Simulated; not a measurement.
# N4Be4Ca2, a composed functional: a self-consistent calculation at fixed positions

Program: an electronic-structure code (development build), plane waves with its own PAW datasets. The cell is strained, with displaced atoms. It was generated, and needn't be a real material.

## Input

Lengths are in Å, energies in eV and positions fractional. Keys for the starting density, mixing and convergence are left out.

```yaml
crystal:
  lattice:
    - [-2.854825, 2.858912, 3.549663]
    - [2.843953, -2.859994, 3.541748]
    - [2.845758, 2.850927, -3.550537]
  atoms:
    - { symbol: "N", position: [0.325985, 0.823518, 0.175042] }
    - { symbol: "N", position: [0.878083, 0.665463, 0.524579] }
    - { symbol: "N", position: [0.706246, 0.232499, 0.887701] }
    - { symbol: "N", position: [0.187032, 0.379909, 0.525219] }
    - { symbol: Be, position: [0.891999, 0.370071, 0.270874] }
    - { symbol: Be, position: [0.401319, 0.109418, 0.504126] }
    - { symbol: Be, position: [0.135277, 0.704947, 0.763221] }
    - { symbol: Be, position: [0.646394, 0.873442, 0.575894] }
    - { symbol: Ca, position: [0.225795, 0.209847, 0.931223] }
    - { symbol: Ca, position: [0.696533, 0.758037, 0.990998] }
kpoints:
  mp_grid: { grid: [2, 2, 3], shift: [0, 0, 0] }
magnetization:
  spin_polarized: false
scf:
  occupations: { method: fermi_dirac }
hamiltonian:
  pseudopotentials: { kind: paw }
  xc: { exchange: pbe, correlation: pbe, exx: { coeff: 0.215 } }
basis:
  ecutwfc: 420
```

## Result

The hybrid ran on the mesh above. Its free energy and density were then corrected to a 4×4×5 mesh, by adding the change that a PBE run showed between the two meshes.

- Free energy: -5548.9197 eV per cell, -554.8920 eV per atom (its zero depends on the PAW datasets)
- Valence electrons: 48
- k-points at the start of the run: 8
- Spin: not polarised

Electrons near each atom are the smooth valence density's integral over a sphere (radii in Å: N 1.02, Be 1.31, Ca 1.40). The spheres may overlap, only waves up to 11 Å⁻¹ are summed, and the values aren't ionic charges.

| Atom | Electrons |
|---|---|
| N 1 | 4.95 |
| N 2 | 5.21 |
| N 3 | 5.01 |
| N 4 | 4.96 |
| Be 5 | 4.36 |
| Be 6 | 3.29 |
| Be 7 | 4.57 |
| Be 8 | 2.62 |
| Ca 9 | 8.49 |
| Ca 10 | 8.49 |

Long-wave Fourier components of the smooth valence density, as the integral over the cell of the density times exp(-iG·r), in electrons:

| h k l | d, Å | Re | Im |
|---|---|---|---|
| 0 1 -1 | 4.448 | 0.61 | -0.48 |
| 1 0 0 | 4.447 | 0.49 | -0.99 |
| 1 0 -1 | 4.444 | -4.32 | 0.80 |
| 0 1 0 | 4.431 | -0.37 | 0.91 |
| 1 -1 0 | 4.037 | 5.37 | 0.86 |
| 0 0 1 | 4.024 | 8.05 | 4.02 |
| 1 1 -1 | 3.546 | 6.20 | -3.58 |
| 1 -1 1 | 2.855 | 4.53 | 5.13 |
| 1 -1 -1 | 2.845 | 3.20 | -2.40 |
| 2 0 -1 | 2.667 | -14.2 | -2.86 |
| 1 1 -2 | 2.663 | -14.1 | 1.67 |
| 0 2 -1 | 2.661 | -15.1 | 1.49 |
| 1 1 0 | 2.657 | -11.3 | -2.47 |
| 2 -1 0 | 2.405 | 4.15 | -2.62 |

This state isn't known to be the ground state.
